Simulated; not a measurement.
# Zr4P8, PBE: a self-consistent calculation at fixed positions

Program: an electronic-structure code (development build), plane waves with its own PAW datasets. The cell is strained, with displaced atoms. It was generated, and needn't be a real material.

## Input

Lengths are in Å, energies in eV and positions fractional. Keys for the starting density, mixing and convergence are left out.

```yaml
crystal:
  lattice:
    - [6.441468, 0.032244, -0.022705]
    - [0.017432, 3.560091, -0.017952]
    - [-0.030565, -0.044701, 9.009015]
  atoms:
    - { symbol: Zr, position: [0.303362, 0.261109, 0.208553] }
    - { symbol: Zr, position: [0.217518, 0.76887, 0.6744] }
    - { symbol: Zr, position: [0.759009, 0.224499, 0.322149] }
    - { symbol: Zr, position: [0.716297, 0.747235, 0.832587] }
    - { symbol: P, position: [0.921461, 0.282915, 0.626206] }
    - { symbol: P, position: [0.596701, 0.736482, 0.137452] }
    - { symbol: P, position: [0.36075, 0.230995, 0.844524] }
    - { symbol: P, position: [0.107727, 0.666964, 0.388431] }
    - { symbol: P, position: [0.940655, 0.194812, 0.023044] }
    - { symbol: P, position: [0.605241, 0.720902, 0.540082] }
    - { symbol: P, position: [0.423574, 0.224723, 0.453673] }
    - { symbol: P, position: [0.149133, 0.703554, 0.96187] }
kpoints:
  mp_grid: { grid: [3, 5, 2], shift: [0.0, 0.5, 0.5] }
magnetization:
  spin_polarized: false
scf:
  occupations: { method: cold, width: 0.1053 }
  lower_state_search: "off"
hamiltonian:
  pseudopotentials: { kind: paw }
  xc: pbe
basis:
  ecutwfc: 420
```

## Result

- Free energy: -22789.4384 eV per cell, -1899.1199 eV per atom (its zero depends on the PAW datasets)
- Energy extrapolated to zero smearing: -22789.4368 eV per cell
- Valence electrons: 88
- k-points at the start of the run: 15
- Spin: not polarised

Electrons near each atom are the smooth valence density's integral over a sphere (radii in Å: Zr 1.40, P 1.39). The spheres may overlap, only waves up to 11 Å⁻¹ are summed, and the values aren't ionic charges.

| Atom | Electrons |
|---|---|
| Zr 1 | 10.28 |
| Zr 2 | 10.32 |
| Zr 3 | 10.15 |
| Zr 4 | 9.93 |
| P 5 | 4.57 |
| P 6 | 4.66 |
| P 7 | 4.79 |
| P 8 | 4.62 |
| P 9 | 4.71 |
| P 10 | 4.82 |
| P 11 | 5.13 |
| P 12 | 4.85 |

Long-wave Fourier components of the smooth valence density, as its integral over the cell times exp(-iG·r), in electrons:

| h k l | d, Å | Re | Im |
|---|---|---|---|
| 0 0 1 | 9.008 | -2.55 | -0.35 |
| 1 0 0 | 6.441 | -2.62 | -2.05 |
| 1 0 -1 | 5.257 | -0.54 | -2.87 |
| 1 0 1 | 5.223 | 1.76 | 4.16 |
| 0 0 2 | 4.504 | -11.9 | 3.33 |
| 1 0 -2 | 3.703 | 15.4 | 2.80 |
| 1 0 2 | 3.679 | -9.30 | 0.79 |
| 0 1 0 | 3.560 | -0.20 | -0.23 |
| 0 1 -1 | 3.322 | 19.9 | 1.21 |
| 0 1 1 | 3.300 | -19.1 | 2.08 |
| 2 0 0 | 3.221 | -18.5 | -1.55 |
| 1 1 0 | 3.129 | -0.71 | 1.65 |
| 1 -1 0 | 3.103 | -0.26 | 0.47 |
| 2 0 -1 | 3.039 | -4.89 | 1.14 |

This state isn't known to be the ground state.
